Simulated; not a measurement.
# CdO2Rb2, r2SCAN with spin-orbit coupling: a self-consistent calculation at fixed positions

Program: an electronic-structure code (development build), plane waves with its own PAW datasets. The cell is a known structure type with other elements put in, then strained and with its atoms displaced. It was generated, and needn't be a real material.

## Input

Lengths are in Å, energies in eV and positions fractional. Keys for the starting density, mixing and convergence are left out.

```yaml
crystal:
  lattice:
    - [-0.005157, 4.067388, 0.029917]
    - [4.035465, -0.005157, 0.026914]
    - [1.968859, 1.979655, -6.759357]
  atoms:
    - { symbol: Cd, position: [0.018485, 0.027554, 0.004878] }
    - { symbol: O, position: [0.18215, 0.154933, 0.720705] }
    - { symbol: O, position: [0.846519, 0.907787, 0.289905] }
    - { symbol: Rb, position: [0.340804, 0.320593, 0.348671] }
    - { symbol: Rb, position: [0.642237, 0.643747, 0.673205] }
kpoints:
  mp_grid: { grid: [5, 5, 3], shift: [0.5, 0.5, 0.0] }
magnetization:
  noncollinear: true
  spin_orbit: true
scf:
  occupations: { method: fermi_dirac }
hamiltonian:
  pseudopotentials: { kind: paw_fr }
  xc: r2scan
basis:
  ecutwfc: 500
```

## Result

- Free energy: -15945.6077 eV per cell, -3189.1215 eV per atom (its zero depends on the PAW datasets)
- Energy extrapolated to zero smearing: -15945.6077 eV per cell
- Valence electrons: 50
- k-points at the start of the run: 38
- Spin: spinor wavefunctions, with every site's spin moment under 0.01 μB

Electrons near each atom are the smooth valence density's integral over a sphere (radii in Å: Cd 1.40, O 0.95, Rb 1.40). The spheres may overlap, only waves up to 11 Å⁻¹ are summed, and the values aren't ionic charges.

| Atom | Electrons |
|---|---|
| Cd 1 | 19.16 |
| O 2 | 5.65 |
| O 3 | 5.63 |
| Rb 4 | 7.53 |
| Rb 5 | 7.53 |

Long-wave Fourier components of the smooth valence density, as the integral over the cell of the density times exp(-iG·r), in electrons:

| h k l | d, Å | Re | Im |
|---|---|---|---|
| 0 0 1 | 6.787 | 7.74 | 0.06 |
| 1 0 0 | 3.912 | 14.2 | -2.61 |
| 0 1 0 | 3.882 | 16.8 | -4.78 |
| 1 0 1 | 3.880 | 18.8 | -3.15 |
| 0 1 1 | 3.854 | 15.6 | -4.59 |
| 0 0 2 | 3.393 | 0.85 | 0.33 |
| 1 0 -1 | 3.047 | 13.1 | 0.36 |
| 0 1 -1 | 3.032 | 14.1 | 0.83 |
| 1 0 2 | 3.002 | 14.2 | -1.92 |
| 0 1 2 | 2.991 | 13.0 | -1.11 |
| 1 -1 0 | 2.868 | 29.3 | 1.19 |
| 1 1 1 | 2.861 | 28.4 | -6.13 |
| 1 1 0 | 2.655 | 7.08 | -3.34 |
| 1 -1 -1 | 2.643 | 5.06 | 0.48 |

This state isn't known to be the ground state.
